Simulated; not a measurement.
# TaIO6H3, r2SCAN: a self-consistent calculation at fixed positions

Program: an electronic-structure code (development build), plane waves with its own PAW datasets. The cell is a known structure type with other elements put in, at an estimated volume, with no exact symmetry. It was generated, and needn't be a real material.

## Input

Lengths are in Å, energies in eV and positions fractional. Keys for the starting density, mixing and convergence are left out.

```yaml
crystal:
  lattice:
    - [4.748502, 0.0, 0.0]
    - [2.310951, 4.708705, 0.0]
    - [1.298266, 1.941647, 5.025305]
  atoms:
    - { symbol: Ta, position: [0.0, 0.0, 0.0] }
    - { symbol: I, position: [0.52212, 0.52248, 0.48254] }
    - { symbol: O, position: [0.7799, 0.4264, 0.7348] }
    - { symbol: O, position: [0.5422, 0.89, 0.3179] }
    - { symbol: O, position: [0.5049, 0.1288, 0.6672] }
    - { symbol: H, position: [0.692883, 0.131804, 0.69924] }
    - { symbol: O, position: [0.271, 0.5785, 0.2407] }
    - { symbol: O, position: [0.87, 0.3415, 0.2739] }
    - { symbol: H, position: [0.938767, 0.269294, 0.44834] }
    - { symbol: O, position: [0.1726, 0.6679, 0.7013] }
    - { symbol: H, position: [0.208726, 0.547688, 0.885459] }
kpoints:
  mp_grid: { grid: [4, 4, 4], shift: [0.0, 0.0, 0.5] }
magnetization:
  spin_polarized: false
scf:
  occupations: { method: cold, width: 0.0594 }
  lower_state_search: "off"
hamiltonian:
  pseudopotentials: { kind: paw }
  xc: r2scan
basis:
  ecutwfc: 500
```

## Result

- Free energy: -20917.0410 eV per cell, -1901.5492 eV per atom (its zero depends on the PAW datasets)
- Energy extrapolated to zero smearing: -20917.0406 eV per cell
- Valence electrons: 69
- k-points at the start of the run: 32
- Spin: not polarised

Electrons near each atom are the smooth valence density's integral over a sphere (radii in Å: Ta 1.40, I 1.40, O 0.95, H 0.66). The spheres may overlap, only waves up to 11 Å⁻¹ are summed, and the values aren't ionic charges.

| Atom | Electrons |
|---|---|
| Ta 1 | 10.98 |
| I 2 | 17.13 |
| O 3 | 5.86 |
| O 4 | 5.78 |
| O 5 | 5.94 |
| H 6 | 1.20 |
| O 7 | 5.85 |
| O 8 | 5.95 |
| H 9 | 1.14 |
| O 10 | 5.98 |
| H 11 | 1.07 |

Long-wave Fourier components of the smooth valence density, as its integral over the cell times exp(-iG·r), in electrons:

| h k l | d, Å | Re | Im |
|---|---|---|---|
| 0 0 1 | 5.025 | -11.6 | -1.00 |
| 0 1 0 | 4.392 | -10.8 | 0.70 |
| 1 0 0 | 4.255 | -6.92 | 2.74 |
| 0 1 1 | 4.125 | 20.6 | 0.50 |
| 1 1 0 | 3.906 | 20.1 | -2.33 |
| 1 1 1 | 3.871 | -7.29 | 3.35 |
| 1 0 1 | 3.350 | 19.4 | -1.45 |
| 1 0 -1 | 3.153 | 20.6 | -4.10 |
| 0 1 -1 | 2.839 | 11.0 | -1.26 |
| 1 1 -1 | 2.639 | 4.67 | 2.06 |
| 0 1 2 | 2.627 | 2.40 | 0.20 |
| 1 1 2 | 2.607 | 18.3 | -2.03 |
| 1 2 1 | 2.599 | 5.84 | -0.74 |
| 1 -1 0 | 2.594 | -3.84 | 2.80 |

This state isn't known to be the ground state.
